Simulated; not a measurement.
# CsCdN3O6, r2SCAN: a self-consistent calculation at fixed positions

Program: an electronic-structure code (development build), plane waves with its own PAW datasets. The cell is a slab in vacuum. It was generated, and needn't be a real material.

## Input

Lengths are in Å, energies in eV and positions fractional. Keys for the starting density, mixing and convergence are left out.

```yaml
crystal:
  lattice:
    - [5.573415, 0.0, 0.0]
    - [0.144772, 5.356523, 0.0]
    - [0.0, 0.0, 20.94794571]
  atoms:
    - { symbol: Cs, position: [0.989067, 0.008408, 0.53335056] }
    - { symbol: Cd, position: [0.494585, 0.502414, 0.40624476] }
    - { symbol: "N", position: [0.994583, 0.504982, 0.40701168] }
    - { symbol: "N", position: [0.491436, 0.998374, 0.4071341] }
    - { symbol: "N", position: [0.488585, 0.50709, 0.53411511] }
    - { symbol: O, position: [0.993407, 0.244739, 0.40576771] }
    - { symbol: O, position: [0.005297, 0.764567, 0.40800369] }
    - { symbol: O, position: [0.483461, 0.017143, 0.59423229] }
    - { symbol: O, position: [0.492872, 0.004907, 0.47217028] }
    - { symbol: O, position: [0.23351, 0.517248, 0.53244069] }
    - { symbol: O, position: [0.748637, 0.512256, 0.53302832] }
kpoints:
  mp_grid: { grid: [3, 4, 1], shift: [0.5, 0.5, 0.0] }
magnetization:
  spin_polarized: false
scf:
  occupations: { method: fermi_dirac }
  lower_state_search: "off"
hamiltonian:
  pseudopotentials: { kind: paw }
  xc: r2scan
efield:
  axis: 3
  dipole_correction: true
basis:
  ecutwfc: 500
```

## Result

- Free energy: -18493.2104 eV per cell, -1681.2009 eV per atom (its zero depends on the PAW datasets)
- Energy extrapolated to zero smearing: -18492.9286 eV per cell
- Valence electrons: 80
- k-points at the start of the run: 6
- Spin: not polarised

Electrons near each atom are the smooth valence density's integral over a sphere (radii in Å: Cs 1.40, Cd 1.40, N 1.02, O 0.95). The spheres may overlap, only waves up to 11 Å⁻¹ are summed, and the values aren't ionic charges.

| Atom | Electrons |
|---|---|
| Cs 1 | 6.70 |
| Cd 2 | 18.46 |
| N 3 | 5.10 |
| N 4 | 4.76 |
| N 5 | 4.86 |
| O 6 | 5.55 |
| O 7 | 5.55 |
| O 8 | 5.23 |
| O 9 | 5.65 |
| O 10 | 5.52 |
| O 11 | 5.48 |

Long-wave Fourier components of the smooth valence density, as its integral over the cell times exp(-iG·r), in electrons:

| h k l | d, Å | Re | Im |
|---|---|---|---|
| 0 0 1 | 20.948 | -70.5 | -15.3 |
| 0 0 2 | 10.474 | 45.7 | 23.8 |
| 0 0 3 | 6.983 | -14.9 | -21.7 |
| 1 0 0 | 5.571 | -15.2 | -1.29 |
| 1 0 1 | 5.384 | 12.9 | 3.00 |
| 1 0 -1 | 5.384 | 13.1 | -0.82 |
| 0 1 0 | 5.356 | -14.2 | 0.49 |
| 0 0 4 | 5.237 | -11.3 | 10.0 |
| 0 1 1 | 5.189 | 12.6 | 8.76 |
| 0 1 -1 | 5.189 | 12.0 | -9.88 |
| 1 0 2 | 4.919 | -7.17 | -3.97 |
| 1 0 -2 | 4.919 | -7.57 | 2.85 |
| 0 1 2 | 4.769 | -7.72 | -13.6 |
| 0 1 -2 | 4.769 | -6.77 | 14.9 |

This state isn't known to be the ground state.
